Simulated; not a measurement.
# OH2, a composed functional: a self-consistent calculation at fixed positions

Program: an electronic-structure code (development build), plane waves with its own PAW datasets. The system is an isolated atom, molecule or cluster in a periodic box.

## Input

Lengths are in Å, energies in eV and positions fractional. Keys for the starting density, mixing and convergence are left out.

```yaml
crystal:
  lattice:
    - [10.327308, 0.0, 0.0]
    - [0.0, 10.392764, 0.0]
    - [0.0, 0.0, 10.968036]
  atoms:
    - { symbol: O, position: [0.533074367, 0.48718739, 0.509294079] }
    - { symbol: H, position: [0.466925633, 0.536015193, 0.560351136] }
    - { symbol: H, position: [0.494966052, 0.463984807, 0.439648864] }
kpoints:
  mp_grid: { grid: [1, 1, 1], shift: [0, 0, 0] }
magnetization:
  spin_polarized: false
scf:
  occupations: { method: cold, width: 0.0102 }
hamiltonian:
  pseudopotentials: { kind: paw }
  xc: { exchange: pbe, correlation: pbe, exx: { coeff: 0.061 } }
basis:
  ecutwfc: 420
```

## Result

- Free energy: -598.9766 eV per cell, -199.6589 eV per atom (its zero depends on the PAW datasets)
- Valence electrons: 8
- k-points at the start of the run: 1
- Spin: not polarised

Electrons near each atom are the smooth valence density's integral over a sphere (radii in Å: O 0.95, H 0.66). The spheres may overlap, only waves up to 11 Å⁻¹ are summed, and the values aren't ionic charges.

| Atom | Electrons |
|---|---|
| O 1 | 5.99 |
| H 2 | 0.92 |
| H 3 | 1.27 |

Long-wave Fourier components of the smooth valence density, as its integral over the cell times exp(-iG·r), in electrons:

| h k l | d, Å | Re | Im |
|---|---|---|---|
| 0 0 1 | 10.968 | -7.67 | 0.38 |
| 0 1 0 | 10.393 | -7.67 | -0.51 |
| 1 0 0 | 10.327 | -7.58 | 1.17 |
| 0 1 1 | 7.544 | 7.33 | 0.13 |
| 0 1 -1 | 7.544 | 7.40 | 0.86 |
| 1 0 1 | 7.519 | 7.24 | -1.50 |
| 1 0 -1 | 7.519 | 7.31 | -0.79 |
| 1 1 0 | 7.325 | 7.39 | -0.64 |
| 1 -1 0 | 7.325 | 7.16 | -1.62 |
| 1 1 1 | 6.092 | -7.02 | 0.99 |
| 1 1 -1 | 6.092 | -7.17 | 0.27 |
| 1 -1 1 | 6.092 | -6.88 | 1.90 |
| 1 -1 -1 | 6.092 | -6.87 | 1.26 |
| 0 0 2 | 5.484 | 6.80 | -0.69 |

This state isn't known to be the ground state.
